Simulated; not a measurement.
# N6FeC6Ag3, PBE: a self-consistent calculation at fixed positions

Program: an electronic-structure code (development build), plane waves with its own PAW datasets. The cell is strained, with displaced atoms. It was generated, and needn't be a real material.

## Input

Lengths are in Å, energies in eV and positions fractional. Keys for the starting density, mixing and convergence are left out.

```yaml
crystal:
  lattice:
    - [6.771758, 0.007228, -0.184387]
    - [-3.379619, 5.597983, 0.250555]
    - [-0.206413, 0.204704, 7.471402]
  atoms:
    - { symbol: "N", position: [0.346932, 0.000273, 0.266758] }
    - { symbol: "N", position: [0.000441, 0.346731, 0.269805] }
    - { symbol: "N", position: [0.655481, 0.656861, 0.270756] }
    - { symbol: "N", position: [0.002128, 0.658248, 0.730982] }
    - { symbol: "N", position: [0.656923, 0.002105, 0.733214] }
    - { symbol: "N", position: [0.341732, 0.342573, 0.731387] }
    - { symbol: Fe, position: [0.002448, 0.000133, 0.000283] }
    - { symbol: C, position: [0.2232, 0.999807, 0.155841] }
    - { symbol: C, position: [0.001565, 0.230372, 0.158427] }
    - { symbol: C, position: [0.776353, 0.775943, 0.157908] }
    - { symbol: C, position: [0.000836, 0.77338, 0.842367] }
    - { symbol: C, position: [0.772818, 0.998218, 0.842982] }
    - { symbol: C, position: [0.230038, 0.225195, 0.842858] }
    - { symbol: Ag, position: [0.503173, 0.002301, 0.504425] }
    - { symbol: Ag, position: [0.997634, 0.501902, 0.497008] }
    - { symbol: Ag, position: [0.498738, 0.499221, 0.497547] }
kpoints:
  mp_grid: { grid: [3, 3, 3], shift: [0.5, 0.5, 0.0] }
magnetization:
  spin_polarized: false
scf:
  occupations: { method: fermi_dirac }
  lower_state_search: "off"
hamiltonian:
  pseudopotentials: { kind: paw }
  xc: pbe
basis:
  ecutwfc: 420
```

## Result

- Free energy: -31054.5260 eV per cell, -1940.9079 eV per atom (its zero depends on the PAW datasets)
- Energy extrapolated to zero smearing: -31054.3932 eV per cell
- Valence electrons: 127
- k-points at the start of the run: 14
- Spin: not polarised

Electrons near each atom are the smooth valence density's integral over a sphere (radii in Å: N 1.02, Fe 1.40, C 1.06, Ag 1.40). The spheres may overlap, only waves up to 11 Å⁻¹ are summed, and the values aren't ionic charges.

| Atom | Electrons |
|---|---|
| N 1 | 5.42 |
| N 2 | 5.33 |
| N 3 | 5.46 |
| N 4 | 5.34 |
| N 5 | 5.54 |
| N 6 | 5.52 |
| Fe 7 | 17.36 |
| C 8 | 4.74 |
| C 9 | 4.53 |
| C 10 | 4.73 |
| C 11 | 4.57 |
| C 12 | 4.85 |
| C 13 | 4.88 |
| Ag 14 | 18.24 |
| Ag 15 | 18.07 |
| Ag 16 | 18.23 |

Long-wave Fourier components of the smooth valence density, as the integral over the cell of the density times exp(-iG·r), in electrons:

| h k l | d, Å | Re | Im |
|---|---|---|---|
| 0 0 1 | 7.454 | -28.9 | -0.13 |
| 1 0 0 | 5.800 | 5.45 | 0.11 |
| 1 -1 0 | 5.777 | 5.29 | -0.56 |
| 0 1 0 | 5.595 | 5.38 | -0.11 |
| 1 -1 -1 | 4.744 | 34.0 | 0.31 |
| 1 0 -1 | 4.619 | 33.7 | -0.20 |
| 0 1 1 | 4.600 | 34.1 | 1.20 |
| 1 0 1 | 4.538 | 33.7 | -1.26 |
| 1 -1 1 | 4.408 | 33.4 | -0.34 |
| 0 1 -1 | 4.360 | 33.3 | -1.01 |
| 0 0 2 | 3.727 | 26.6 | 0.29 |
| 2 -1 0 | 3.382 | -15.6 | -1.58 |
| 1 1 0 | 3.272 | -15.3 | 0.67 |
| 1 -2 0 | 3.260 | -15.0 | 0.11 |

This state isn't known to be the ground state. Spin polarisation was switched off, and a magnetic state may lie much lower.
